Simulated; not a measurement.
# Mg8Eu4, a composed functional: a self-consistent calculation at fixed positions

Program: an electronic-structure code (development build), plane waves with its own PAW datasets. The cell matches entry 1536926 of the Crystallography Open Database, at 0.979 times its volume per atom.

## Input

Lengths are in Å, energies in eV and positions fractional. Keys for the starting density, mixing and convergence are left out.

```yaml
crystal:
  lattice:
    - [3.171356, 5.492949, 0.0]
    - [-3.171356, 5.492949, 0.0]
    - [0.0, 0.0, 10.2496]
  atoms:
    - { symbol: Mg, position: [0.8326, 0.8326, 0.25] }
    - { symbol: Mg, position: [0.1674, 0.6652, 0.75] }
    - { symbol: Mg, position: [0.3348, 0.8326, 0.25] }
    - { symbol: Mg, position: [0.1674, 0.1674, 0.75] }
    - { symbol: Mg, position: [0.8326, 0.3348, 0.25] }
    - { symbol: Mg, position: [0.6652, 0.1674, 0.75] }
    - { symbol: Eu, position: [0.3333, 0.3334, 0.06016] }
    - { symbol: Eu, position: [0.6666, 0.6667, 0.56016] }
    - { symbol: Eu, position: [0.3333, 0.3334, 0.43984] }
    - { symbol: Eu, position: [0.6667, 0.6667, 0.93984] }
    - { symbol: Mg, position: [0.0, 0.0, 0.0] }
    - { symbol: Mg, position: [0.0, 0.0, 0.5] }
kpoints:
  mp_grid: { grid: [4, 4, 2], shift: [0.0, 0.0, 0.0] }
magnetization:
  spin_polarized: false
scf:
  occupations: { method: fermi_dirac, width: 0.0726 }
  lower_state_search: "off"
hamiltonian:
  pseudopotentials: { kind: paw }
  xc: { exchange: { slater: 0.9, b88: 0.1 }, correlation: pbe }
basis:
  ecutwfc: 420
```

## Result

- Free energy: -49211.1822 eV per cell, -4100.9318 eV per atom (its zero depends on the PAW datasets)
- Energy extrapolated to zero smearing: -49209.9322 eV per cell
- Valence electrons: 148
- k-points at the start of the run: 14
- Spin: not polarised

Electrons near each atom are the smooth valence density's integral over a sphere (radii in Å: Mg 1.40, Eu 1.40). The spheres may overlap, only waves up to 11 Å⁻¹ are summed, and the values aren't ionic charges.

| Atom | Electrons |
|---|---|
| Mg 1 | 8.85 |
| Mg 2 | 8.85 |
| Mg 3 | 8.85 |
| Mg 4 | 8.85 |
| Mg 5 | 8.85 |
| Mg 6 | 8.85 |
| Eu 7 | 14.64 |
| Eu 8 | 14.64 |
| Eu 9 | 14.64 |
| Eu 10 | 14.64 |
| Mg 11 | 8.86 |
| Mg 12 | 8.86 |

Long-wave Fourier components of the smooth valence density, as its integral over the cell times exp(-iG·r), in electrons:

| h k l | d, Å | Re | Im |
|---|---|---|---|
| 0 1 0 | 5.493 | -1.72 | 0.01 |
| 1 0 0 | 5.493 | -1.71 | 0.00 |
| 1 1 0 | 5.493 | -1.71 | 0.00 |
| 0 0 2 | 5.125 | 4.82 | 0.00 |
| 0 1 1 | 4.841 | -1.97 | 0.01 |
| 0 1 -1 | 4.841 | 1.97 | -0.01 |
| 1 0 1 | 4.841 | -1.96 | 0.00 |
| 1 0 -1 | 4.841 | 1.97 | 0.01 |
| 1 1 1 | 4.841 | 1.96 | 0.00 |
| 1 1 -1 | 4.841 | -1.97 | 0.01 |
| 0 1 2 | 3.747 | -8.47 | 0.01 |
| 0 1 -2 | 3.747 | -8.47 | 0.01 |
| 1 0 2 | 3.747 | -8.47 | 0.00 |
| 1 0 -2 | 3.747 | -8.46 | -0.01 |

This state isn't known to be the ground state.
